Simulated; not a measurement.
# Ti2Cl2O2, LDA: a self-consistent calculation at fixed positions

Program: an electronic-structure code (development build), plane waves with its own PAW datasets. The cell is strained, with displaced atoms. It was generated, and needn't be a real material.

## Input

Lengths are in Å, energies in eV and positions fractional. Keys for the starting density, mixing and convergence are left out.

```yaml
crystal:
  lattice:
    - [3.748626, 0.009987, -0.102855]
    - [0.008906, 3.466022, 0.01667]
    - [-0.217923, 0.039604, 8.371758]
  atoms:
    - { symbol: Ti, position: [0.003913, 0.498594, 0.118968], spin: 1, spin_axis: [0.43313, 0.00554, 0.90132] }
    - { symbol: Ti, position: [0.490528, 0.001153, 0.877711], spin: 1, spin_axis: [0.46058, -0.00298, -0.88761] }
    - { symbol: Cl, position: [0.015518, 0.003792, 0.319937] }
    - { symbol: Cl, position: [0.498315, 0.503702, 0.673639] }
    - { symbol: O, position: [0.999825, 0.999829, 0.930292] }
    - { symbol: O, position: [0.502474, 0.496743, 0.062825] }
kpoints:
  mp_grid: { grid: [5, 5, 2], shift: [0.0, 0.5, 0.5] }
magnetization:
  noncollinear: true
  spin_orbit: false
scf:
  occupations: { method: fermi_dirac, width: 0.0679 }
hamiltonian:
  pseudopotentials: { kind: paw }
  xc: lda
basis:
  ecutwfc: 420
```

## Result

- Free energy: -8107.7309 eV per cell, -1351.2885 eV per atom (its zero depends on the PAW datasets)
- Energy extrapolated to zero smearing: -8107.6912 eV per cell
- Valence electrons: 50
- k-points at the start of the run: 25
- Spin: spinor wavefunctions
- Total spin moment of the cell: about (0.0, 0.0, 0.0) μB

Electrons near each atom are the smooth valence density's integral over a sphere (radii in Å: Ti 1.40, Cl 1.28, O 0.95). The spheres may overlap, only waves up to 11 Å⁻¹ are summed, and the values aren't ionic charges. The spin moments are the program's own, under a smooth weight round each atom that overlaps its neighbours', so an atom can show some of a neighbour's spin and they needn't add up to the total.

| Atom | Electrons | Spin moment (x, y, z), μB |
|---|---|---|
| Ti 1 | 11.31 | 0.04, 0.00, 0.66 |
| Ti 2 | 11.31 | -0.01, 0.00, -0.63 |
| Cl 3 | 6.21 | 0.00, 0.00, 0.03 |
| Cl 4 | 6.20 | 0.00, 0.00, -0.03 |
| O 5 | 5.71 | 0.00, 0.00, -0.01 |
| O 6 | 5.71 | 0.00, 0.00, 0.01 |

Long-wave Fourier components of the smooth valence density, as its integral over the cell times exp(-iG·r), in electrons:

| h k l | d, Å | Re | Im |
|---|---|---|---|
| 0 0 1 | 8.362 | 20.9 | 0.29 |
| 0 0 2 | 4.181 | 1.98 | 0.07 |
| 1 0 0 | 3.745 | 0.00 | -1.08 |
| 1 0 -1 | 3.488 | 0.31 | 14.3 |
| 0 1 0 | 3.466 | 0.00 | -0.23 |
| 1 0 1 | 3.351 | 0.10 | -14.2 |
| 0 1 1 | 3.213 | -0.26 | 7.11 |
| 0 1 -1 | 3.191 | 0.16 | -7.45 |
| 1 0 -2 | 2.867 | -0.69 | 2.70 |
| 0 0 3 | 2.787 | -0.08 | 0.27 |
| 1 0 2 | 2.718 | 0.30 | -2.33 |
| 0 1 2 | 2.681 | -0.69 | 23.8 |
| 0 1 -2 | 2.656 | -0.75 | -23.7 |
| 1 1 0 | 2.551 | 0.56 | -0.56 |

A later search on this cell and these settings reached a state 2.1 meV per atom lower, so the state above isn't the ground state.
